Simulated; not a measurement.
# Pt2Cl4, a composed functional: a self-consistent calculation at fixed positions

Program: an electronic-structure code (development build), plane waves with its own PAW datasets. The cell is a known structure type with other elements put in, at an estimated volume. It was generated, and needn't be a real material.

## Input

Lengths are in Å, energies in eV and positions fractional. Keys for the starting density, mixing and convergence are left out.

```yaml
crystal:
  lattice:
    - [3.789304, 0.0, 0.0]
    - [0.0, 3.321857, 0.0]
    - [0.0, 0.0, 10.940247]
  atoms:
    - { symbol: Pt, position: [0.0, 0.5, 0.0] }
    - { symbol: Pt, position: [0.5, 0.0, 0.5] }
    - { symbol: Cl, position: [0.173, 0.0, 0.132] }
    - { symbol: Cl, position: [0.327, 0.5, 0.632] }
    - { symbol: Cl, position: [0.673, 0.5, 0.368] }
    - { symbol: Cl, position: [0.827, 0.0, 0.868] }
kpoints:
  mp_grid: { grid: [5, 5, 2], shift: [0.0, 0.0, 0.5] }
magnetization:
  spin_polarized: false
scf:
  occupations: { method: fermi_dirac }
  lower_state_search: "off"
hamiltonian:
  pseudopotentials: { kind: paw }
  xc:
    exchange: { pbe: { weight: 1.0, kappa: 1.079, mu: 0.1822 } }
    correlation: pbe
basis:
  ecutwfc: 420
```

## Result

- Free energy: -29230.9580 eV per cell, -4871.8263 eV per atom (its zero depends on the PAW datasets)
- Energy extrapolated to zero smearing: -29230.9569 eV per cell
- Valence electrons: 64
- k-points at the start of the run: 9
- Spin: not polarised

Electrons near each atom are the smooth valence density's integral over a sphere (radii in Å: Pt 1.40, Cl 1.28). The spheres may overlap, only waves up to 11 Å⁻¹ are summed, and the values aren't ionic charges.

| Atom | Electrons |
|---|---|
| Pt 1 | 17.16 |
| Pt 2 | 17.16 |
| Cl 3 | 6.33 |
| Cl 4 | 6.33 |
| Cl 5 | 6.33 |
| Cl 6 | 6.33 |

Long-wave Fourier components of the smooth valence density, as its integral over the cell times exp(-iG·r), in electrons:

| h k l | d, Å | Re | Im |
|---|---|---|---|
| 0 0 2 | 5.470 | 28.5 | 0.00 |
| 1 0 1 | 3.581 | 30.0 | 0.00 |
| 1 0 -1 | 3.581 | 30.0 | 0.00 |
| 0 1 1 | 3.179 | -12.7 | 0.00 |
| 0 1 -1 | 3.179 | -12.7 | 0.00 |
| 1 0 2 | 3.115 | -12.4 | 0.00 |
| 1 0 -2 | 3.115 | 12.4 | 0.00 |
| 0 0 4 | 2.735 | 8.05 | 0.00 |
| 1 0 3 | 2.628 | 14.7 | 0.00 |
| 1 0 -3 | 2.628 | 14.7 | 0.00 |
| 1 1 0 | 2.498 | -13.1 | 0.00 |
| 1 -1 0 | 2.498 | -13.1 | 0.00 |
| 0 1 3 | 2.456 | -25.5 | 0.00 |
| 0 1 -3 | 2.456 | -25.5 | 0.00 |

This state isn't known to be the ground state.
